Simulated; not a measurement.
# Cl8Nb2, PBE: a self-consistent calculation at fixed positions

Program: an electronic-structure code (development build), plane waves with its own PAW datasets. The cell is strained, with displaced atoms. It was generated, and needn't be a real material.

## Input

Lengths are in Å, energies in eV and positions fractional. Keys for the starting density, mixing and convergence are left out.

```yaml
crystal:
  lattice:
    - [-0.052073, 6.479758, -0.055892]
    - [4.019373, -3.306045, 4.211725]
    - [4.177829, 3.243921, -4.130634]
  atoms:
    - { symbol: Cl, position: [0.675614, 0.212378, 0.866391] }
    - { symbol: Cl, position: [0.335849, 0.797224, 0.12912] }
    - { symbol: Cl, position: [0.260482, 0.740802, 0.68709] }
    - { symbol: Cl, position: [0.204163, 0.2436, 0.298921] }
    - { symbol: Cl, position: [0.753974, 0.276874, 0.29517] }
    - { symbol: Cl, position: [0.78618, 0.74567, 0.69077] }
    - { symbol: Cl, position: [0.219084, 0.249791, 0.8123] }
    - { symbol: Cl, position: [0.782865, 0.76882, 0.179739] }
    - { symbol: Nb, position: [0.235529, 0.00926, 0.002131] }
    - { symbol: Nb, position: [0.810745, 0.01011, 0.995647] }
kpoints:
  mp_grid: { grid: [4, 3, 3], shift: [0.5, 0.0, 0.0] }
magnetization:
  spin_polarized: false
scf:
  occupations: { method: fermi_dirac }
  lower_state_search: "off"
hamiltonian:
  pseudopotentials: { kind: paw }
  xc: pbe
basis:
  ecutwfc: 420
```

## Result

- Free energy: -17750.6403 eV per cell, -1775.0640 eV per atom (its zero depends on the PAW datasets)
- Energy extrapolated to zero smearing: -17750.6353 eV per cell
- Valence electrons: 82
- k-points at the start of the run: 18
- Spin: not polarised

Electrons near each atom are the smooth valence density's integral over a sphere (radii in Å: Cl 1.28, Nb 1.40). The spheres may overlap, only waves up to 11 Å⁻¹ are summed, and the values aren't ionic charges.

| Atom | Electrons |
|---|---|
| Cl 1 | 6.44 |
| Cl 2 | 6.40 |
| Cl 3 | 6.23 |
| Cl 4 | 6.32 |
| Cl 5 | 6.25 |
| Cl 6 | 6.24 |
| Cl 7 | 6.48 |
| Cl 8 | 6.49 |
| Nb 9 | 11.94 |
| Nb 10 | 11.96 |

Long-wave Fourier components of the smooth valence density, as the integral over the cell of the density times exp(-iG·r), in electrons:

| h k l | d, Å | Re | Im |
|---|---|---|---|
| 0 0 1 | 5.874 | 25.9 | 0.09 |
| 0 1 0 | 5.782 | 23.5 | -1.26 |
| 1 -1 1 | 5.147 | 3.17 | -0.02 |
| 1 -1 0 | 5.122 | 4.39 | 0.05 |
| 1 0 0 | 5.062 | 4.10 | -0.41 |
| 1 0 1 | 5.043 | 3.75 | -0.77 |
| 0 1 -1 | 4.144 | 22.8 | -1.33 |
| 0 1 1 | 4.098 | 17.0 | -2.06 |
| 2 -1 1 | 3.239 | -12.4 | 2.66 |
| 1 -1 2 | 3.238 | -1.03 | -0.38 |
| 1 -2 1 | 3.227 | 1.48 | -1.76 |
| 1 -1 -1 | 3.220 | 0.68 | -0.12 |
| 1 0 -1 | 3.216 | -0.85 | 0.22 |
| 1 -2 0 | 3.211 | 2.64 | 0.01 |

This state isn't known to be the ground state.
